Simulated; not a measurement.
# SiCH6, a composed functional: a self-consistent calculation at fixed positions

Program: an electronic-structure code (development build), plane waves with its own PAW datasets. The system is an isolated atom, molecule or cluster in a periodic box.

## Input

Lengths are in Å, energies in eV and positions fractional. Keys for the starting density, mixing and convergence are left out.

```yaml
crystal:
  lattice:
    - [11.1422, 0.0, 0.0]
    - [0.0, 11.123184, 0.0]
    - [0.0, 0.0, 10.067894]
  atoms:
    - { symbol: Si, position: [0.465557056, 0.443415274, 0.524667766] }
    - { symbol: C, position: [0.580573991, 0.559436437, 0.495202418] }
    - { symbol: H, position: [0.430809636, 0.378335522, 0.41240504] }
    - { symbol: H, position: [0.508012145, 0.353058982, 0.609934319] }
    - { symbol: H, position: [0.352456407, 0.495680876, 0.587681948] }
    - { symbol: H, position: [0.541510669, 0.646941018, 0.49247087] }
    - { symbol: H, position: [0.614157195, 0.544397849, 0.390065681] }
    - { symbol: H, position: [0.647543593, 0.558425708, 0.568183671] }
kpoints:
  mp_grid: { grid: [1, 1, 1], shift: [0.0, 0.0, 0.0] }
magnetization:
  spin_polarized: false
scf:
  occupations: { method: methfessel_paxton, width: 0.0229 }
  lower_state_search: "off"
hamiltonian:
  pseudopotentials: { kind: paw }
  xc:
    exchange: { pbe: { weight: 1.0, kappa: 0.936, mu: 0.214 } }
    correlation: lyp
basis:
  ecutwfc: 420
```

## Result

- Free energy: -983.6187 eV per cell, -122.9523 eV per atom (its zero depends on the PAW datasets)
- Energy extrapolated to zero smearing: -983.6187 eV per cell
- Valence electrons: 14
- k-points at the start of the run: 1
- Spin: not polarised

Electrons near each atom are the smooth valence density's integral over a sphere (radii in Å: Si 1.40, C 1.06, H 0.66). The spheres may overlap, only waves up to 11 Å⁻¹ are summed, and the values aren't ionic charges.

| Atom | Electrons |
|---|---|
| Si 1 | 4.32 |
| C 2 | 4.56 |
| H 3 | 0.79 |
| H 4 | 0.79 |
| H 5 | 0.71 |
| H 6 | 0.90 |
| H 7 | 0.82 |
| H 8 | 0.92 |

Long-wave Fourier components of the smooth valence density, as its integral over the cell times exp(-iG·r), in electrons:

| h k l | d, Å | Re | Im |
|---|---|---|---|
| 1 0 0 | 11.142 | -11.6 | 1.54 |
| 0 1 0 | 11.123 | -11.7 | -0.01 |
| 0 0 1 | 10.068 | -12.3 | 0.82 |
| 1 1 0 | 7.872 | 7.72 | -1.11 |
| 1 -1 0 | 7.872 | 11.3 | -1.61 |
| 1 0 1 | 7.470 | 10.6 | -2.12 |
| 1 0 -1 | 7.470 | 9.77 | -0.90 |
| 0 1 1 | 7.464 | 10.7 | -0.94 |
| 0 1 -1 | 7.464 | 9.84 | 0.36 |
| 1 1 1 | 6.201 | -7.72 | 2.00 |
| 1 1 -1 | 6.201 | -5.89 | 0.77 |
| 1 -1 1 | 6.201 | -10.1 | 1.55 |
| 1 -1 -1 | 6.201 | -10.0 | 1.01 |
| 2 0 0 | 5.571 | 6.15 | -2.41 |

This state isn't known to be the ground state.
